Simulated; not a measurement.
# Ni3RhSi4Dy4, a composed functional: a self-consistent calculation at fixed positions

Program: an electronic-structure code (development build), plane waves with its own PAW datasets. The cell is a crystal's, with a point defect. It was generated, and needn't be a real material.

## Input

Lengths are in Å, energies in eV and positions fractional. Keys for the starting density, mixing and convergence are left out.

```yaml
crystal:
  lattice:
    - [6.138065, 3.546512, -0.000809]
    - [-2.04, 3.536082, 0.001957]
    - [2.046558, 3.543911, 7.293477]
  atoms:
    - { symbol: Ni, position: [0.049004, 0.351541, 0.286696] }
    - { symbol: Ni, position: [0.586976, 0.896576, 0.227251] }
    - { symbol: Rh, position: [0.42855, 0.136169, 0.751402] }
    - { symbol: Ni, position: [0.896664, 0.666463, 0.768481] }
    - { symbol: Si, position: [0.279166, 0.583772, 0.755691] }
    - { symbol: Si, position: [0.764307, 0.056706, 0.783334] }
    - { symbol: Si, position: [0.195175, 0.881078, 0.268957] }
    - { symbol: Si, position: [0.705323, 0.436843, 0.225069] }
    - { symbol: Dy, position: [0.976429, 0.0334, 0.021462] }
    - { symbol: Dy, position: [0.486855, 0.487293, 0.956129] }
    - { symbol: Dy, position: [0.227572, 0.211053, 0.555268] }
    - { symbol: Dy, position: [0.715121, 0.715, 0.526779] }
kpoints:
  mp_grid: { grid: [3, 5, 3], shift: [0.0, 0.0, 0.5] }
magnetization:
  spin_polarized: false
scf:
  occupations: { method: fermi_dirac }
  lower_state_search: standard
hamiltonian:
  pseudopotentials: { kind: paw }
  xc: { exchange: r2scan, correlation: pbe }
basis:
  ecutwfc: 500
```

## Result

- Free energy: -68957.0127 eV per cell, -5746.4177 eV per atom (its zero depends on the PAW datasets)
- Energy extrapolated to zero smearing: -68956.5137 eV per cell
- Valence electrons: 167
- k-points at the start of the run: 23
- Spin: not polarised

Electrons near each atom are the smooth valence density's integral over a sphere (radii in Å: Ni 1.38, Rh 1.40, Si 1.40, Dy 1.40). The spheres may overlap, only waves up to 11 Å⁻¹ are summed, and the values aren't ionic charges.

| Atom | Electrons |
|---|---|
| Ni 1 | 17.79 |
| Ni 2 | 17.97 |
| Rh 3 | 16.94 |
| Ni 4 | 18.18 |
| Si 5 | 4.19 |
| Si 6 | 4.45 |
| Si 7 | 3.49 |
| Si 8 | 3.74 |
| Dy 9 | 17.98 |
| Dy 10 | 18.10 |
| Dy 11 | 17.97 |
| Dy 12 | 17.92 |

Long-wave Fourier components of the smooth valence density, as its integral over the cell times exp(-iG·r), in electrons:

| h k l | d, Å | Re | Im |
|---|---|---|---|
| 0 0 1 | 7.293 | 2.08 | 10.8 |
| 1 0 0 | 6.376 | -0.28 | 8.20 |
| 1 0 1 | 6.375 | 1.42 | -3.73 |
| 1 0 -1 | 4.010 | -5.62 | 11.9 |
| 1 0 2 | 4.009 | -1.22 | -2.15 |
| 0 1 1 | 3.932 | -0.67 | -6.97 |
| 0 1 0 | 3.930 | 3.71 | -2.85 |
| 0 0 2 | 3.647 | -10.9 | -3.43 |
| 2 0 1 | 3.545 | 4.76 | 5.60 |
| 1 1 1 | 3.539 | 28.0 | 11.0 |
| 1 -1 0 | 3.537 | 42.1 | 4.80 |
| 2 0 0 | 3.188 | 25.0 | -2.29 |
| 2 0 2 | 3.188 | -28.0 | 14.7 |
| 1 1 2 | 3.185 | 41.3 | 1.41 |

This state isn't known to be the ground state.
